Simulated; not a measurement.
# SmCl2, r2SCAN +U: a self-consistent calculation at fixed positions

Program: an electronic-structure code (development build), plane waves with its own PAW datasets. The cell is a known structure type with other elements put in, at an estimated volume. It was generated, and needn't be a real material.

## Input

Lengths are in Å, energies in eV and positions fractional. Keys for the starting density, mixing and convergence are left out.

```yaml
crystal:
  lattice:
    - [0.0, 3.40422508, 3.40422508]
    - [3.40422508, 0.0, 3.40422508]
    - [3.40422508, 3.40422508, 0.0]
  atoms:
    - { symbol: Sm, position: [0.0, 0.0, 0.0], spin: 6.0 }
    - { symbol: Cl, position: [0.25, 0.25, 0.25] }
    - { symbol: Cl, position: [0.75, 0.75, 0.75] }
kpoints:
  mp_grid: { grid: [5, 5, 5], shift: [0.0, 0.0, 0.0] }
magnetization:
  spin_polarized: true
scf:
  occupations: { method: gaussian, width: 0.0285 }
hamiltonian:
  pseudopotentials: { kind: paw }
  xc: r2scan
  hubbard:
    projectors: all-electron-ortho-atomic
    sites: [{ species: Sm, l: f, u_eff: 4.51 }]
basis:
  ecutwfc: 500
```

## Result

- Free energy: -10433.2653 eV per cell, -3477.7551 eV per atom (its zero depends on the PAW datasets)
- Energy extrapolated to zero smearing: -10433.2653 eV per cell
- Valence electrons: 30
- k-points at the start of the run: 10
- Spin: collinear
- Total spin moment of the cell: about 6.0 μB

Electrons near each atom are the smooth valence density's integral over a sphere (radii in Å: Sm 1.40, Cl 1.28). The spheres may overlap, only waves up to 11 Å⁻¹ are summed, and the values aren't ionic charges. The spin moments are the program's own, from other spheres that don't overlap.

| Atom | Electrons | Spin moment, μB |
|---|---|---|
| Sm 1 | 13.78 | 5.89 |
| Cl 2 | 6.31 | -0.02 |
| Cl 3 | 6.31 | -0.02 |

Eigenvalues of the Hubbard occupation matrices (spin up; spin down):

- Sm 1 4f: 0.01 0.99 0.99 0.99 1.00 1.00 1.00; 0.00 0.00 0.00 0.00 0.00 0.00 0.01

Long-wave Fourier components of the smooth valence density, as the integral over the cell of the density times exp(-iG·r), in electrons:

| h k l | d, Å | Re | Im |
|---|---|---|---|
| 0 0 1 | 3.931 | 10.9 | 0.00 |
| 0 1 0 | 3.931 | 10.9 | 0.00 |
| 1 0 0 | 3.931 | 10.9 | 0.00 |
| 1 1 1 | 3.931 | 10.9 | 0.00 |
| 0 1 1 | 3.404 | 1.52 | 0.00 |
| 1 0 1 | 3.404 | 1.52 | 0.00 |
| 1 1 0 | 3.404 | 1.52 | 0.00 |
| 0 1 -1 | 2.407 | 11.8 | 0.00 |
| 1 0 -1 | 2.407 | 11.8 | 0.00 |
| 1 1 2 | 2.407 | 11.8 | 0.00 |
| 1 2 1 | 2.407 | 11.8 | 0.00 |
| 1 -1 0 | 2.407 | 11.8 | 0.00 |
| 2 1 1 | 2.407 | 11.8 | 0.00 |
| 0 1 2 | 2.053 | 5.56 | 0.00 |

This state isn't known to be the ground state. An open f shell has many self-consistent states, and a run often ends in a higher one.
